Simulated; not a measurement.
# SnRb4I12, r2SCAN: a self-consistent calculation at fixed positions

Program: an electronic-structure code (development build), plane waves with its own PAW datasets. The cell is a crystal's, with a point defect. It was generated, and needn't be a real material.

## Input

Lengths are in Å, energies in eV and positions fractional. Keys for the starting density, mixing and convergence are left out.

```yaml
crystal:
  lattice:
    - [-6.096522, 11.495703, 6.151964]
    - [5.728576, -0.05495, 5.893917]
    - [5.812664, 5.675442, -0.139038]
  atoms:
    - { symbol: Sn, position: [0.497721, 0.500199, 0.005484] }
    - { symbol: Rb, position: [0.126941, 0.385093, 0.239429] }
    - { symbol: Rb, position: [0.622792, 0.883258, 0.24325] }
    - { symbol: Rb, position: [0.380217, 0.134546, 0.744866] }
    - { symbol: Rb, position: [0.87585, 0.641615, 0.742758] }
    - { symbol: I, position: [0.38159, 0.628518, 0.244569] }
    - { symbol: I, position: [0.871715, 0.134007, 0.236692] }
    - { symbol: I, position: [0.12398, 0.858806, 0.254812] }
    - { symbol: I, position: [0.625309, 0.388621, 0.245398] }
    - { symbol: I, position: [0.125121, 0.874632, 0.740473] }
    - { symbol: I, position: [0.625751, 0.369032, 0.761269] }
    - { symbol: I, position: [0.373803, 0.612491, 0.761134] }
    - { symbol: I, position: [0.877278, 0.105952, 0.759046] }
    - { symbol: I, position: [0.12038, 0.362446, 0.758495] }
    - { symbol: I, position: [0.629249, 0.858467, 0.764989] }
    - { symbol: I, position: [0.370636, 0.129617, 0.260619] }
    - { symbol: I, position: [0.879526, 0.629887, 0.255736] }
kpoints:
  mp_grid: { grid: [2, 3, 3], shift: [0.5, 0.5, 0.5] }
magnetization:
  spin_polarized: false
scf:
  occupations: { method: gaussian, width: 0.0572 }
  lower_state_search: "off"
hamiltonian:
  pseudopotentials: { kind: paw }
  xc: r2scan
total_charge: -2
basis:
  ecutwfc: 500
```

## Result

- Free energy: -109493.0436 eV per cell, -6440.7673 eV per atom (its zero depends on the PAW datasets)
- Energy extrapolated to zero smearing: -109493.0221 eV per cell
- Valence electrons: 256
- k-points at the start of the run: 9
- Spin: not polarised

Electrons near each atom are the smooth valence density's integral over a sphere (radii in Å: Sn 1.40, Rb 1.40, I 1.40). The spheres may overlap, only waves up to 11 Å⁻¹ are summed, and the values aren't ionic charges.

| Atom | Electrons |
|---|---|
| Sn 1 | 12.10 |
| Rb 2 | 7.44 |
| Rb 3 | 7.44 |
| Rb 4 | 7.43 |
| Rb 5 | 7.44 |
| I 6 | 15.14 |
| I 7 | 15.05 |
| I 8 | 15.04 |
| I 9 | 15.13 |
| I 10 | 15.05 |
| I 11 | 15.12 |
| I 12 | 15.13 |
| I 13 | 15.04 |
| I 14 | 15.06 |
| I 15 | 15.12 |
| I 16 | 15.11 |
| I 17 | 15.05 |

Long-wave Fourier components of the smooth valence density, as its integral over the cell times exp(-iG·r), in electrons:

| h k l | d, Å | Re | Im |
|---|---|---|---|
| 1 0 0 | 13.820 | -12.5 | 0.46 |
| 0 1 0 | 7.139 | -13.9 | 2.30 |
| 0 1 1 | 6.950 | -12.5 | 1.80 |
| 1 0 1 | 6.948 | -14.3 | 4.27 |
| 2 0 0 | 6.910 | 13.7 | 0.22 |
| 0 0 1 | 6.837 | 17.0 | -0.51 |
| 1 -1 0 | 6.719 | 17.2 | -0.04 |
| 1 1 1 | 6.632 | 13.5 | -0.29 |
| 1 1 0 | 6.023 | 42.7 | 2.73 |
| 1 -1 -1 | 5.857 | 42.4 | 2.14 |
| 2 0 1 | 5.725 | 42.1 | -1.73 |
| 1 0 -1 | 5.544 | -12.7 | 1.51 |
| 2 -1 0 | 5.333 | -15.0 | 0.75 |
| 2 1 1 | 5.327 | -7.15 | 0.35 |

This state isn't known to be the ground state.
